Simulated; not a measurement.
# NaN, PBE: a self-consistent calculation at fixed positions

Program: an electronic-structure code (development build), plane waves with its own PAW datasets. The cell is a known structure type with other elements put in, then strained and with its atoms displaced. It was generated, and needn't be a real material.

## Input

Lengths are in Å, energies in eV and positions fractional. Keys for the starting density, mixing and convergence are left out.

```yaml
crystal:
  lattice:
    - [0.001142, 2.373959, 2.355173]
    - [2.349788, 0.013939, 2.342377]
    - [2.369784, 2.381159, -0.006057]
  atoms:
    - { symbol: Na, position: [0.046589, 0.962934, 0.997869] }
    - { symbol: "N", position: [0.38807, 0.587093, 0.584987] }
kpoints:
  mp_grid: { grid: [7, 7, 7], shift: [0.0, 0.0, 0.0] }
magnetization:
  spin_polarized: false
scf:
  occupations: { method: fermi_dirac }
  lower_state_search: "off"
hamiltonian:
  pseudopotentials: { kind: paw }
  xc: pbe
basis:
  ecutwfc: 420
```

## Result

- Free energy: -1866.2656 eV per cell, -933.1328 eV per atom (its zero depends on the PAW datasets)
- Energy extrapolated to zero smearing: -1866.1987 eV per cell
- Valence electrons: 14
- k-points at the start of the run: 172
- Spin: not polarised

Electrons near each atom are the smooth valence density's integral over a sphere (radii in Å: Na 1.40, N 1.02). The spheres may overlap, only waves up to 11 Å⁻¹ are summed, and the values aren't ionic charges.

| Atom | Electrons |
|---|---|
| Na 1 | 8.91 |
| N 2 | 4.39 |

Long-wave Fourier components of the smooth valence density, as its integral over the cell times exp(-iG·r), in electrons:

| h k l | d, Å | Re | Im |
|---|---|---|---|
| 0 0 1 | 2.738 | 3.80 | 1.64 |
| 1 1 1 | 2.729 | 3.58 | 0.82 |
| 1 0 0 | 2.727 | 3.82 | -3.82 |
| 0 1 0 | 2.708 | 3.64 | 3.05 |
| 1 0 1 | 2.370 | 8.22 | -1.21 |
| 0 1 1 | 2.359 | 6.94 | -0.86 |
| 1 1 0 | 2.352 | 8.39 | 0.04 |
| 1 1 2 | 1.680 | 5.37 | -1.24 |
| 1 0 -1 | 1.672 | 4.75 | -0.08 |
| 2 1 1 | 1.672 | 5.53 | -1.08 |
| 0 1 -1 | 1.667 | 5.73 | 0.97 |
| 1 -1 0 | 1.665 | 4.31 | -0.97 |
| 1 2 1 | 1.659 | 5.20 | -0.24 |
| 2 1 2 | 1.431 | 2.71 | -1.02 |

This state isn't known to be the ground state.
